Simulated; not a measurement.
# Sr2Ge4Au4, PBE: a self-consistent calculation at fixed positions

Program: an electronic-structure code (development build), plane waves with its own PAW datasets. The cell is disordered. It was generated, and needn't be a real material.

## Input

Lengths are in Å, energies in eV and positions fractional. Keys for the starting density, mixing and convergence are left out.

```yaml
crystal:
  lattice:
    - [6.106664, 0.330419, -0.242453]
    - [0.478399, 5.577394, 0.82386]
    - [0.089785, 0.789432, 6.470096]
  atoms:
    - { symbol: Sr, position: [0.846174, 0.116443, 0.245538] }
    - { symbol: Sr, position: [0.287208, 0.791723, 0.073704] }
    - { symbol: Ge, position: [0.156866, 0.820784, 0.614298] }
    - { symbol: Ge, position: [0.312826, 0.4191, 0.548611] }
    - { symbol: Ge, position: [0.646864, 0.654966, 0.416256] }
    - { symbol: Ge, position: [0.363147, 0.167732, 0.292094] }
    - { symbol: Au, position: [0.893753, 0.181388, 0.695334] }
    - { symbol: Au, position: [0.540564, 0.953024, 0.671321] }
    - { symbol: Au, position: [0.160909, 0.363144, 0.922955] }
    - { symbol: Au, position: [0.804111, 0.707105, 0.022234] }
kpoints:
  mp_grid: { grid: [3, 4, 3], shift: [0.0, 0.0, 0.5] }
magnetization:
  spin_polarized: false
scf:
  occupations: { method: fermi_dirac }
  lower_state_search: "off"
hamiltonian:
  pseudopotentials: { kind: paw }
  xc: pbe
basis:
  ecutwfc: 420
```

## Result

- Free energy: -76866.5999 eV per cell, -7686.6600 eV per atom (its zero depends on the PAW datasets)
- Energy extrapolated to zero smearing: -76866.5289 eV per cell
- Valence electrons: 152
- k-points at the start of the run: 19
- Spin: not polarised

Electrons near each atom are the smooth valence density's integral over a sphere (radii in Å: Sr 1.40, Ge 1.40, Au 1.40). The spheres may overlap, only waves up to 11 Å⁻¹ are summed, and the values aren't ionic charges.

| Atom | Electrons |
|---|---|
| Sr 1 | 8.18 |
| Sr 2 | 8.21 |
| Ge 3 | 12.99 |
| Ge 4 | 13.05 |
| Ge 5 | 12.85 |
| Ge 6 | 13.11 |
| Au 7 | 17.90 |
| Au 8 | 18.04 |
| Au 9 | 18.00 |
| Au 10 | 17.86 |

Long-wave Fourier components of the smooth valence density, as its integral over the cell times exp(-iG·r), in electrons:

| h k l | d, Å | Re | Im |
|---|---|---|---|
| 0 0 1 | 6.276 | -10.4 | 18.2 |
| 1 0 0 | 6.057 | 0.42 | -6.56 |
| 0 1 0 | 5.401 | 8.66 | 0.15 |
| 0 1 1 | 4.781 | -5.40 | 11.6 |
| 1 0 -1 | 4.487 | 17.1 | -8.02 |
| 1 1 0 | 4.349 | -24.0 | -1.37 |
| 1 0 1 | 4.240 | 24.6 | 15.6 |
| 1 1 1 | 3.913 | -21.8 | 5.36 |
| 1 -1 0 | 3.774 | 11.2 | 19.4 |
| 0 1 -1 | 3.637 | -12.8 | -2.97 |
| 1 -1 -1 | 3.611 | 27.4 | 18.1 |
| 1 1 -1 | 3.311 | -16.7 | -6.42 |
| 0 0 2 | 3.138 | 6.27 | -17.2 |
| 0 1 2 | 3.101 | -20.4 | 6.05 |

This state isn't known to be the ground state.
